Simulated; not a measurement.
# LuNa, PBE: a self-consistent calculation at fixed positions

Program: an electronic-structure code (development build), plane waves with its own PAW datasets. The cell is a known structure type with other elements put in, at an estimated volume. It was generated, and needn't be a real material.

## Input

Lengths are in Å, energies in eV and positions fractional. Keys for the starting density, mixing and convergence are left out.

```yaml
crystal:
  lattice:
    - [3.302857, 0.0, 0.0]
    - [0.0, 3.302857, 0.0]
    - [0.0, 0.0, 4.725135]
  atoms:
    - { symbol: Lu, position: [0.0, 0.0, 0.0] }
    - { symbol: Na, position: [0.5, 0.5, 0.5] }
kpoints:
  mp_grid: { grid: [5, 5, 4], shift: [0.5, 0.5, 0.5] }
magnetization:
  spin_polarized: false
scf:
  occupations: { method: fermi_dirac }
  lower_state_search: "off"
hamiltonian:
  pseudopotentials: { kind: paw }
  xc: pbe
basis:
  ecutwfc: 420
```

## Result

- Free energy: -16217.7704 eV per cell, -8108.8852 eV per atom (its zero depends on the PAW datasets)
- Energy extrapolated to zero smearing: -16217.7277 eV per cell
- Valence electrons: 34
- k-points at the start of the run: 12
- Spin: not polarised

Electrons near each atom are the smooth valence density's integral over a sphere (radii in Å: Lu 1.40, Na 1.40). The spheres may overlap, only waves up to 11 Å⁻¹ are summed, and the values aren't ionic charges.

| Atom | Electrons |
|---|---|
| Lu 1 | 22.85 |
| Na 2 | 8.47 |

Long-wave Fourier components of the smooth valence density, as its integral over the cell times exp(-iG·r), in electrons:

| h k l | d, Å | Re | Im |
|---|---|---|---|
| 0 0 1 | 4.725 | 13.2 | 0.00 |
| 0 1 0 | 3.303 | 11.1 | 0.00 |
| 1 0 0 | 3.303 | 11.1 | 0.00 |
| 0 1 1 | 2.707 | 22.4 | 0.00 |
| 0 1 -1 | 2.707 | 22.4 | 0.00 |
| 1 0 1 | 2.707 | 22.4 | 0.00 |
| 1 0 -1 | 2.707 | 22.4 | 0.00 |
| 0 0 2 | 2.363 | 20.7 | 0.00 |
| 1 1 0 | 2.336 | 20.4 | 0.00 |
| 1 -1 0 | 2.336 | 20.4 | 0.00 |
| 1 1 1 | 2.094 | 7.69 | 0.00 |
| 1 1 -1 | 2.094 | 7.69 | 0.00 |
| 1 -1 1 | 2.094 | 7.69 | 0.00 |
| 1 -1 -1 | 2.094 | 7.69 | 0.00 |

This state isn't known to be the ground state.
